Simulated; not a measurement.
# CuON3, r2SCAN: a self-consistent calculation at fixed positions

Program: an electronic-structure code (development build), plane waves with its own PAW datasets. The system is an isolated atom, molecule or cluster in a periodic box.

## Input

Lengths are in Å, energies in eV and positions fractional. Keys for the starting density, mixing and convergence are left out.

```yaml
crystal:
  lattice:
    - [12.386839, 0.0, 0.0]
    - [0.0, 12.423447, 0.0]
    - [0.0, 0.0, 12.529587]
  atoms:
    - { symbol: Cu, position: [0.506094034, 0.524669353, 0.476543608], spin: 1 }
    - { symbol: O, position: [0.397108217, 0.604061937, 0.459998284] }
    - { symbol: "N", position: [0.602891783, 0.555998338, 0.392583996] }
    - { symbol: "N", position: [0.468605731, 0.395938063, 0.466240431] }
    - { symbol: "N", position: [0.54875693, 0.547494438, 0.607416004] }
kpoints:
  mp_grid: { grid: [1, 1, 1], shift: [0.0, 0.0, 0.0] }
magnetization:
  spin_polarized: true
scf:
  occupations: { method: fermi_dirac }
hamiltonian:
  pseudopotentials: { kind: paw }
  xc: r2scan
total_charge: -1
basis:
  ecutwfc: 500
```

## Result

- Free energy: -8340.9352 eV per cell, -1668.1870 eV per atom (its zero depends on the PAW datasets)
- Energy extrapolated to zero smearing: -8340.9328 eV per cell
- Valence electrons: 41
- k-points at the start of the run: 1
- Spin: collinear
- Total spin moment of the cell: about 3.0 μB

Electrons near each atom are the smooth valence density's integral over a sphere (radii in Å: Cu 1.40, O 0.95, N 1.02). The spheres may overlap, only waves up to 11 Å⁻¹ are summed, and the values aren't ionic charges. The spin moments are the program's own, from other spheres that don't overlap.

| Atom | Electrons | Spin moment, μB |
|---|---|---|
| Cu 1 | 21.31 | 0.24 |
| O 2 | 5.52 | 0.57 |
| N 3 | 4.59 | -1.16 |
| N 4 | 4.55 | 1.20 |
| N 5 | 4.45 | 1.35 |

Long-wave Fourier components of the smooth valence density, as its integral over the cell times exp(-iG·r), in electrons:

| h k l | d, Å | Re | Im |
|---|---|---|---|
| 0 0 1 | 12.530 | -37.2 | -5.33 |
| 0 1 0 | 12.423 | -36.8 | 6.80 |
| 1 0 0 | 12.387 | -37.3 | 0.52 |
| 0 1 1 | 8.822 | 34.3 | -1.28 |
| 0 1 -1 | 8.822 | 32.6 | -10.5 |
| 1 0 1 | 8.809 | 33.9 | 4.77 |
| 1 0 -1 | 8.809 | 34.2 | -3.99 |
| 1 1 0 | 8.772 | 33.8 | -6.74 |
| 1 -1 0 | 8.772 | 33.6 | 4.29 |
| 1 1 1 | 7.186 | -31.7 | 1.27 |
| 1 1 -1 | 7.186 | -30.7 | 8.94 |
| 1 -1 1 | 7.186 | -30.0 | -8.13 |
| 1 -1 -1 | 7.186 | -30.9 | -0.67 |
| 0 0 2 | 6.265 | 28.1 | 9.85 |

This state isn't known to be the ground state.
